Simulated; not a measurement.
# Li6As2, HSE06: a self-consistent calculation at fixed positions

Program: an electronic-structure code (development build), plane waves with its own PAW datasets. The cell is a crystal's, with a point defect. It was generated, and needn't be a real material.

## Input

Lengths are in Å, energies in eV and positions fractional. Keys for the starting density, mixing and convergence are left out.

```yaml
crystal:
  lattice:
    - [2.168211, 3.785568, -0.012532]
    - [-2.181108, 3.793014, -0.012438]
    - [-0.000168, -0.025665, 7.797178]
  atoms:
    - { symbol: Li, position: [0.342317, 0.324981, 0.257616] }
    - { symbol: As, position: [0.683288, 0.66007, 0.75024] }
    - { symbol: Li, position: [0.964276, 0.990276, 0.238095] }
    - { symbol: Li, position: [0.993697, 0.975528, 0.745682] }
    - { symbol: Li, position: [0.324455, 0.357236, 0.595191] }
    - { symbol: As, position: [0.642636, 0.654249, 0.098408] }
    - { symbol: Li, position: [0.319921, 0.343062, 0.920293] }
    - { symbol: Li, position: [0.676874, 0.655684, 0.400691] }
kpoints:
  mp_grid: { grid: [3, 3, 2], shift: [0, 0, 0] }
magnetization:
  spin_polarized: false
scf:
  occupations: { method: methfessel_paxton, width: 0.2555 }
hamiltonian:
  pseudopotentials: { kind: paw }
  xc: hse06
basis:
  ecutwfc: 420
```

## Result

The hybrid ran on the mesh above. Its free energy and density were then corrected to a 5×5×3 mesh, by adding the change that a PBE run showed between the two meshes.

- Free energy: -10946.5924 eV per cell, -1368.3240 eV per atom (its zero depends on the PAW datasets)
- Valence electrons: 48
- k-points at the start of the run: 10
- Spin: not polarised

Electrons near each atom are the smooth valence density's integral over a sphere (radii in Å: Li 1.40, As 1.40). The spheres may overlap, only waves up to 11 Å⁻¹ are summed, and the values aren't ionic charges.

| Atom | Electrons |
|---|---|
| Li 1 | 2.77 |
| As 2 | 14.09 |
| Li 3 | 2.74 |
| Li 4 | 2.90 |
| Li 5 | 2.68 |
| As 6 | 14.05 |
| Li 7 | 2.65 |
| Li 8 | 2.82 |

Long-wave Fourier components of the smooth valence density, as its integral over the cell times exp(-iG·r), in electrons:

| h k l | d, Å | Re | Im |
|---|---|---|---|
| 0 0 1 | 7.797 | 9.40 | 4.43 |
| 0 0 2 | 3.898 | -11.8 | -9.59 |
| 1 1 0 | 3.789 | -9.67 | -15.9 |
| 0 1 0 | 3.778 | -13.1 | 16.2 |
| 1 0 0 | 3.767 | -11.6 | 16.4 |
| 1 1 -1 | 3.417 | -3.98 | -3.61 |
| 0 1 -1 | 3.404 | -0.65 | 7.83 |
| 1 1 1 | 3.399 | 0.15 | -10.7 |
| 1 0 -1 | 3.396 | -1.30 | 5.21 |
| 0 1 1 | 3.396 | -7.24 | 3.95 |
| 1 0 1 | 3.387 | -8.09 | 5.75 |
| 1 1 -2 | 2.726 | 7.76 | 2.28 |
| 0 1 -2 | 2.717 | -6.59 | -8.93 |
| 1 0 -2 | 2.713 | -6.96 | -10.6 |

This state isn't known to be the ground state.
